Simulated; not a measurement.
# Mg2Ir2Ce, PBE +U: a self-consistent calculation at fixed positions

Program: an electronic-structure code (development build), plane waves with its own PAW datasets. The cell is a known structure type with other elements put in, at an estimated volume. It was generated, and needn't be a real material.

## Input

Lengths are in Å, energies in eV and positions fractional. Keys for the starting density, mixing and convergence are left out.

```yaml
crystal:
  lattice:
    - [4.23124345, 0.0, 0.0]
    - [0.0, 4.23124345, 0.0]
    - [0.0, 0.0, 5.73955756]
  atoms:
    - { symbol: Mg, position: [0.0, 0.5, 0.5] }
    - { symbol: Mg, position: [0.5, 0.0, 0.5] }
    - { symbol: Ir, position: [0.5, 0.5, 0.24], spin: 2.0 }
    - { symbol: Ir, position: [0.5, 0.5, 0.76], spin: 2.0 }
    - { symbol: Ce, position: [0.0, 0.0, 0.0], spin: 3.0 }
kpoints:
  mp_grid: { grid: [4, 4, 3], shift: [0.0, 0.0, 0.0] }
magnetization:
  spin_polarized: true
scf:
  occupations: { method: fermi_dirac }
hamiltonian:
  pseudopotentials: { kind: paw }
  xc: pbe
  hubbard:
    projectors: all-electron-ortho-atomic
    sites:
      - { species: Ce, l: f, u: 4.32, j: 0.66 }
      - { species: Ir, l: d, u: 2.87, j: 0.84 }
basis:
  ecutwfc: 420
```

## Result

- Free energy: -34292.6323 eV per cell, -6858.5265 eV per atom (its zero depends on the PAW datasets)
- Valence electrons: 66
- Spin: collinear
- Total spin moment of the cell: about 1.0 μB

Electrons near each atom are the smooth valence density's integral over a sphere (radii in Å: Mg 1.40, Ir 1.40, Ce 1.40). The spheres may overlap, only waves up to 11 Å⁻¹ are summed, and the values aren't ionic charges. The spin moments are the program's own, from other spheres that don't overlap.

| Atom | Electrons | Spin moment, μB |
|---|---|---|
| Mg 1 | 9.40 | 0.00 |
| Mg 2 | 9.40 | 0.00 |
| Ir 3 | 16.07 | -0.02 |
| Ir 4 | 16.07 | -0.02 |
| Ce 5 | 9.21 | 1.00 |

Long-wave Fourier components of the smooth valence density, as its integral over the cell times exp(-iG·r), in electrons:

| h k l | d, Å | Re | Im |
|---|---|---|---|
| 0 0 1 | 5.740 | -6.96 | 0.00 |
| 0 1 0 | 4.231 | -19.0 | 0.00 |
| 1 0 0 | 4.231 | -19.0 | 0.00 |
| 0 1 1 | 3.406 | 4.23 | 0.00 |
| 0 1 -1 | 3.406 | 4.23 | 0.00 |
| 1 0 1 | 3.406 | 4.22 | 0.00 |
| 1 0 -1 | 3.406 | 4.23 | 0.00 |
| 1 1 0 | 2.992 | 10.2 | 0.00 |
| 1 -1 0 | 2.992 | 10.2 | 0.00 |
| 0 0 2 | 2.870 | -0.84 | 0.00 |
| 1 1 1 | 2.653 | 18.1 | 0.00 |
| 1 1 -1 | 2.653 | 18.2 | 0.00 |
| 1 -1 1 | 2.653 | 18.1 | 0.00 |
| 1 -1 -1 | 2.653 | 18.2 | 0.00 |

This state isn't known to be the ground state. An open f shell has many self-consistent states, and a run often ends in a higher one.
